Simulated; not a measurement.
# SrB4, PBE: a self-consistent calculation at fixed positions

Program: an electronic-structure code (development build), plane waves with its own PAW datasets. The cell is a known structure type with other elements put in, then strained and with its atoms displaced. It was generated, and needn't be a real material.

## Input

Lengths are in Å, energies in eV and positions fractional. Keys for the starting density, mixing and convergence are left out.

```yaml
crystal:
  lattice:
    - [-0.001874, 3.646719, 0.001476]
    - [3.6391, -0.001874, -0.001457]
    - [1.820376, 1.820635, -4.4065]
  atoms:
    - { symbol: Sr, position: [0.013324, 0.997289, 0.997452] }
    - { symbol: B, position: [0.386376, 0.367197, 0.238222] }
    - { symbol: B, position: [0.623649, 0.607829, 0.750179] }
    - { symbol: B, position: [0.737722, 0.226448, 0.520493] }
    - { symbol: B, position: [0.253393, 0.75663, 0.491581] }
kpoints:
  mp_grid: { grid: [5, 5, 4], shift: [0.5, 0.5, 0.0] }
magnetization:
  spin_polarized: false
scf:
  occupations: { method: fermi_dirac }
  lower_state_search: "off"
hamiltonian:
  pseudopotentials: { kind: paw }
  xc: pbe
basis:
  ecutwfc: 420
```

## Result

- Free energy: -4164.9009 eV per cell, -832.9802 eV per atom (its zero depends on the PAW datasets)
- Energy extrapolated to zero smearing: -4164.8894 eV per cell
- Valence electrons: 22
- k-points at the start of the run: 51
- Spin: not polarised

Electrons near each atom are the smooth valence density's integral over a sphere (radii in Å: Sr 1.40, B 1.15). The spheres may overlap, only waves up to 11 Å⁻¹ are summed, and the values aren't ionic charges.

| Atom | Electrons |
|---|---|
| Sr 1 | 8.32 |
| B 2 | 2.58 |
| B 3 | 2.63 |
| B 4 | 2.49 |
| B 5 | 2.49 |

Long-wave Fourier components of the smooth valence density, as its integral over the cell times exp(-iG·r), in electrons:

| h k l | d, Å | Re | Im |
|---|---|---|---|
| 0 0 1 | 4.407 | 2.87 | 0.26 |
| 1 0 0 | 3.371 | 2.77 | -0.38 |
| 1 0 1 | 3.369 | 2.89 | -0.37 |
| 0 1 1 | 3.365 | 3.03 | -0.09 |
| 0 1 0 | 3.363 | 3.27 | -0.08 |
| 1 -1 0 | 2.577 | 3.73 | -0.56 |
| 1 1 1 | 2.575 | 3.73 | -0.10 |
| 1 0 -1 | 2.289 | 4.24 | -0.35 |
| 1 0 2 | 2.287 | 4.28 | -0.13 |
| 0 1 2 | 2.287 | 3.93 | 0.31 |
| 0 1 -1 | 2.285 | 3.79 | 0.04 |
| 1 -1 -1 | 2.226 | 4.30 | -0.34 |
| 1 -1 1 | 2.224 | 4.24 | -0.32 |
| 1 1 0 | 2.223 | 4.30 | -0.09 |

This state isn't known to be the ground state.
